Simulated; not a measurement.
# Li2Be2Si2O6, a composed functional: a self-consistent calculation at fixed positions

Program: an electronic-structure code (development build), plane waves with its own PAW datasets. The cell is a slab in vacuum. It was generated, and needn't be a real material.

## Input

Lengths are in Å, energies in eV and positions fractional. Keys for the starting density, mixing and convergence are left out.

```yaml
crystal:
  lattice:
    - [4.868703, 0.0, 0.0]
    - [2.370691, 4.291781, 0.0]
    - [0.0, 0.0, 16.265011]
  atoms:
    - { symbol: Li, position: [0.764263, 0.195461, 0.057248] }
    - { symbol: Li, position: [0.364557, 0.23533, 0.304102] }
    - { symbol: Be, position: [0.413637, 0.866503, 0.126769] }
    - { symbol: Be, position: [0.751994, 0.548565, 0.237241] }
    - { symbol: Si, position: [0.10598, 0.524746, 0.098125] }
    - { symbol: Si, position: [0.044723, 0.904781, 0.264671] }
    - { symbol: O, position: [0.148805, 0.772119, 0.076919] }
    - { symbol: O, position: [0.991884, 0.639639, 0.285898] }
    - { symbol: O, position: [0.378294, 0.197181, 0.096489] }
    - { symbol: O, position: [0.79154, 0.206206, 0.268142] }
    - { symbol: O, position: [0.350843, 0.848261, 0.237714] }
    - { symbol: O, position: [0.791471, 0.560838, 0.122839] }
kpoints:
  mp_grid: { grid: [4, 4, 1], shift: [0.0, 0.0, 0.0] }
magnetization:
  spin_polarized: false
scf:
  occupations: { method: fermi_dirac, width: 0.0405 }
  lower_state_search: "off"
hamiltonian:
  pseudopotentials: { kind: paw }
  xc: { exchange: r2scan, correlation: pbe }
basis:
  ecutwfc: 500
```

## Result

- Free energy: -5292.1159 eV per cell, -441.0097 eV per atom (its zero depends on the PAW datasets)
- Energy extrapolated to zero smearing: -5292.1089 eV per cell
- Valence electrons: 54
- k-points at the start of the run: 10
- Spin: not polarised

Electrons near each atom are the smooth valence density's integral over a sphere (radii in Å: Li 1.40, Be 1.31, Si 1.40, O 0.95). The spheres may overlap, only waves up to 11 Å⁻¹ are summed, and the values aren't ionic charges.

| Atom | Electrons |
|---|---|
| Li 1 | 2.93 |
| Li 2 | 2.88 |
| Be 3 | 3.34 |
| Be 4 | 3.32 |
| Si 5 | 8.82 |
| Si 6 | 9.19 |
| O 7 | 6.10 |
| O 8 | 6.03 |
| O 9 | 6.01 |
| O 10 | 6.09 |
| O 11 | 6.06 |
| O 12 | 6.02 |

Long-wave Fourier components of the smooth valence density, as its integral over the cell times exp(-iG·r), in electrons:

| h k l | d, Å | Re | Im |
|---|---|---|---|
| 0 0 1 | 16.265 | 18.8 | -40.9 |
| 0 0 2 | 8.133 | -14.9 | -17.5 |
| 0 0 3 | 5.422 | 1.52 | -0.51 |
| 0 1 0 | 4.292 | -1.00 | 3.79 |
| 1 0 0 | 4.262 | 5.77 | -2.55 |
| 1 1 0 | 4.208 | 0.56 | 1.81 |
| 0 1 1 | 4.150 | 2.06 | 1.78 |
| 0 1 -1 | 4.150 | -4.69 | 0.97 |
| 1 0 1 | 4.123 | -0.62 | -7.32 |
| 1 0 -1 | 4.123 | 0.95 | 1.74 |
| 1 1 1 | 4.074 | -0.66 | 0.01 |
| 1 1 -1 | 4.074 | -0.44 | 0.95 |
| 0 0 4 | 4.066 | 2.83 | -19.0 |
| 0 1 2 | 3.796 | 0.95 | -0.44 |

This state isn't known to be the ground state.
